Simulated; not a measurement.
# Al2N6Ti7, a composed functional: a self-consistent calculation at fixed positions

Program: an electronic-structure code (development build), plane waves with its own PAW datasets. The cell is a crystal's, with a point defect. It was generated, and needn't be a real material.

## Input

Lengths are in Å, energies in eV and positions fractional. Keys for the starting density, mixing and convergence are left out.

```yaml
crystal:
  lattice:
    - [1.540407, 2.676786, 0.00462]
    - [-1.547547, 2.680908, 0.002381]
    - [0.01751, 0.031619, 24.122704]
  atoms:
    - { symbol: Al, position: [0.344803, 0.355296, 0.254959] }
    - { symbol: Al, position: [0.644846, 0.6353, 0.749008] }
    - { symbol: "N", position: [0.981262, 0.00505, 0.999338] }
    - { symbol: "N", position: [0.999846, 0.968577, 0.507895] }
    - { symbol: Ti, position: [0.969148, 0.038591, 0.153451] }
    - { symbol: Ti, position: [0.998108, 0.023586, 0.651479] }
    - { symbol: Ti, position: [0.976227, 0.025386, 0.349639] }
    - { symbol: Ti, position: [0.013623, 0.996097, 0.846743] }
    - { symbol: Ti, position: [0.32115, 0.360778, 0.056105] }
    - { symbol: Ti, position: [0.326456, 0.321991, 0.445726] }
    - { symbol: Ti, position: [0.722417, 0.641612, 0.948644] }
    - { symbol: "N", position: [0.668235, 0.65291, 0.106188] }
    - { symbol: "N", position: [0.313144, 0.333693, 0.605451] }
    - { symbol: "N", position: [0.644045, 0.645521, 0.39373] }
    - { symbol: "N", position: [0.263612, 0.368351, 0.897856] }
kpoints:
  mp_grid: { grid: [7, 7, 1], shift: [0.5, 0.0, 0.5] }
magnetization:
  spin_polarized: false
scf:
  occupations: { method: methfessel_paxton, width: 0.0894 }
  lower_state_search: "off"
hamiltonian:
  pseudopotentials: { kind: paw }
  xc:
    exchange: { pbe: { weight: 1.0, kappa: 0.677, mu: 0.2771 } }
    correlation: pbe
basis:
  ecutwfc: 420
```

## Result

- Free energy: -21017.8511 eV per cell, -1401.1901 eV per atom (its zero depends on the PAW datasets)
- Energy extrapolated to zero smearing: -21017.8507 eV per cell
- Valence electrons: 120
- k-points at the start of the run: 25
- Spin: not polarised

Electrons near each atom are the smooth valence density's integral over a sphere (radii in Å: Al 1.40, N 1.02, Ti 1.40). The spheres may overlap, only waves up to 11 Å⁻¹ are summed, and the values aren't ionic charges.

| Atom | Electrons |
|---|---|
| Al 1 | 2.00 |
| Al 2 | 2.01 |
| N 3 | 4.93 |
| N 4 | 4.37 |
| Ti 5 | 11.17 |
| Ti 6 | 11.06 |
| Ti 7 | 11.32 |
| Ti 8 | 11.07 |
| Ti 9 | 11.28 |
| Ti 10 | 11.07 |
| Ti 11 | 11.52 |
| N 12 | 5.00 |
| N 13 | 4.62 |
| N 14 | 5.02 |
| N 15 | 5.00 |

Long-wave Fourier components of the smooth valence density, as its integral over the cell times exp(-iG·r), in electrons:

| h k l | d, Å | Re | Im |
|---|---|---|---|
| 0 0 1 | 24.123 | 10.9 | -4.11 |
| 0 0 2 | 12.061 | 20.7 | 6.38 |
| 0 0 3 | 8.041 | 6.13 | -9.05 |
| 0 0 4 | 6.031 | -28.3 | 9.20 |
| 0 0 5 | 4.824 | 0.32 | -7.33 |
| 0 0 6 | 4.020 | 12.9 | 7.52 |
| 0 0 7 | 3.446 | -6.24 | -2.49 |
| 0 0 8 | 3.015 | 0.85 | 2.78 |
| 0 0 9 | 2.680 | -7.60 | 1.76 |
| 1 1 0 | 2.679 | 15.1 | 4.37 |
| 0 1 0 | 2.679 | 13.0 | -8.75 |
| 1 0 0 | 2.672 | 19.9 | -3.88 |
| 1 1 1 | 2.663 | -3.31 | -4.20 |
| 0 1 1 | 2.662 | -6.80 | 7.09 |

This state isn't known to be the ground state.
